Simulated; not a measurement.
# Pb4O2F2Cl2, PBE: a self-consistent calculation at fixed positions

Program: an electronic-structure code (development build), plane waves with its own PAW datasets. The cell is strained, with displaced atoms. It was generated, and needn't be a real material.

## Input

Lengths are in Å, energies in eV and positions fractional. Keys for the starting density, mixing and convergence are left out.

```yaml
crystal:
  lattice:
    - [-5.927837, -0.112409, -0.023205]
    - [-0.112409, -5.979887, 0.077911]
    - [0.08164, 2.904542, 6.404731]
  atoms:
    - { symbol: Pb, position: [0.808809, 0.873336, 0.199826] }
    - { symbol: Pb, position: [0.232008, 0.415267, 0.323568] }
    - { symbol: Pb, position: [0.777105, 0.607762, 0.73914] }
    - { symbol: Pb, position: [0.243276, 0.09951, 0.70062] }
    - { symbol: O, position: [0.017391, 0.238323, 0.541875] }
    - { symbol: O, position: [0.952194, 0.742015, 0.50558] }
    - { symbol: F, position: [0.520473, 0.243486, 0.485084] }
    - { symbol: F, position: [0.462441, 0.791646, 0.510483] }
    - { symbol: Cl, position: [0.731758, 0.2078, 0.992248] }
    - { symbol: Cl, position: [0.151279, 0.775824, 0.987635] }
kpoints:
  mp_grid: { grid: [3, 4, 3], shift: [0.0, 0.0, 0.0] }
magnetization:
  spin_polarized: false
scf:
  occupations: { method: tetrahedron }
  lower_state_search: "off"
hamiltonian:
  pseudopotentials: { kind: paw }
  xc: pbe
basis:
  ecutwfc: 420
```

## Result

- Free energy: -52538.5415 eV per cell, -5253.8542 eV per atom (its zero depends on the PAW datasets)
- Valence electrons: 96
- k-points at the start of the run: 19
- Spin: not polarised

Electrons near each atom are the smooth valence density's integral over a sphere (radii in Å: Pb 1.40, O 0.95, F 0.96, Cl 1.28). The spheres may overlap, only waves up to 11 Å⁻¹ are summed, and the values aren't ionic charges.

| Atom | Electrons |
|---|---|
| Pb 1 | 11.86 |
| Pb 2 | 11.77 |
| Pb 3 | 11.83 |
| Pb 4 | 11.99 |
| O 5 | 5.57 |
| O 6 | 5.49 |
| F 7 | 6.64 |
| F 8 | 6.67 |
| Cl 9 | 6.17 |
| Cl 10 | 6.28 |

Long-wave Fourier components of the smooth valence density, as its integral over the cell times exp(-iG·r), in electrons:

| h k l | d, Å | Re | Im |
|---|---|---|---|
| 0 0 1 | 6.442 | -18.6 | 3.57 |
| 1 0 0 | 5.925 | 8.61 | 0.71 |
| 0 1 0 | 5.476 | 3.17 | 2.52 |
| 0 1 -1 | 5.367 | 2.99 | 4.89 |
| 1 0 -1 | 4.380 | 4.77 | 10.6 |
| 1 0 1 | 4.342 | 4.81 | 9.79 |
| 1 1 0 | 4.085 | -14.9 | 5.69 |
| 1 1 -1 | 4.054 | -17.0 | 9.07 |
| 1 -1 0 | 3.961 | 13.0 | -6.55 |
| 1 -1 1 | 3.905 | 17.0 | -3.54 |
| 0 1 1 | 3.532 | 4.87 | 6.34 |
| 0 1 -2 | 3.444 | -0.13 | 9.60 |
| 0 0 2 | 3.221 | 2.13 | -5.32 |
| 1 1 1 | 3.054 | 35.4 | 2.46 |

This state isn't known to be the ground state.
